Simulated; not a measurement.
# Fe2K2S4, r2SCAN +U: a self-consistent calculation at fixed positions

Program: an electronic-structure code (development build), plane waves with its own PAW datasets. The cell matches entry 1008340 of the Crystallography Open Database, at 1.004 times its volume per atom.

## Input

Lengths are in Å, energies in eV and positions fractional. Keys for the starting density, mixing and convergence are left out.

```yaml
crystal:
  lattice:
    - [3.51879643, 5.6081444, 0.0]
    - [3.51879643, -5.6081444, 0.0]
    - [2.13410898, 0.0, -4.95534458]
  atoms:
    - { symbol: Fe, position: [0.999, 0.001, 0.75] }
    - { symbol: Fe, position: [0.001, 0.999, 0.25] }
    - { symbol: K, position: [0.35, 0.65, 0.75] }
    - { symbol: K, position: [0.65, 0.35, 0.25] }
    - { symbol: S, position: [0.313, 0.083, 0.878] }
    - { symbol: S, position: [0.917, 0.687, 0.622] }
    - { symbol: S, position: [0.687, 0.917, 0.122] }
    - { symbol: S, position: [0.083, 0.313, 0.378] }
kpoints:
  mp_grid: { grid: [3, 3, 4], shift: [0.0, 0.0, 0.0] }
magnetization:
  spin_polarized: true
scf:
  occupations: { method: tetrahedron }
hamiltonian:
  pseudopotentials: { kind: paw }
  xc: r2scan
  hubbard: { projectors: atomic, sites: [{ species: Fe, l: d, u_eff: 4.22 }] }
basis:
  ecutwfc: 500
```

## Result

- Free energy: -15683.4391 eV per cell, -1960.4299 eV per atom (its zero depends on the PAW datasets)
- Valence electrons: 74
- k-points at the start of the run: 19 (the crystal's symmetry wasn't imposed)
- Spin: collinear
- Total spin moment of the cell: about 0.0 μB

Electrons near each atom are the smooth valence density's integral over a sphere (radii in Å: Fe 1.40, K 1.40, S 1.32). The spheres may overlap, only waves up to 11 Å⁻¹ are summed, and the values aren't ionic charges. The spin moments are the program's own, from other spheres that don't overlap.

| Atom | Electrons | Spin moment, μB |
|---|---|---|
| Fe 1 | 15.70 | 3.52 |
| Fe 2 | 15.70 | -3.52 |
| K 3 | 7.83 | 0.00 |
| K 4 | 7.83 | 0.00 |
| S 5 | 5.42 | 0.04 |
| S 6 | 5.42 | 0.04 |
| S 7 | 5.42 | -0.04 |
| S 8 | 5.42 | -0.04 |

Long-wave Fourier components of the smooth valence density, as its integral over the cell times exp(-iG·r), in electrons:

| h k l | d, Å | Re | Im |
|---|---|---|---|
| 1 -1 0 | 5.608 | 26.3 | 0.00 |
| 0 1 0 | 5.600 | 24.4 | 0.00 |
| 1 0 0 | 5.600 | 24.4 | 0.00 |
| 0 1 1 | 4.569 | -5.36 | 0.00 |
| 1 0 1 | 4.569 | 5.36 | 0.00 |
| 1 -1 1 | 3.713 | -1.68 | 0.00 |
| 1 -1 -1 | 3.713 | 1.68 | 0.00 |
| 1 -2 0 | 3.236 | 31.3 | 0.00 |
| 2 -1 0 | 3.236 | 31.3 | 0.00 |
| 1 1 0 | 3.232 | 24.8 | 0.00 |
| 0 1 -1 | 3.206 | 15.6 | 0.00 |
| 1 0 -1 | 3.206 | -15.6 | 0.00 |
| 1 -2 -1 | 2.995 | 1.31 | 0.00 |
| 2 -1 1 | 2.995 | -1.31 | 0.00 |

This state isn't known to be the ground state.
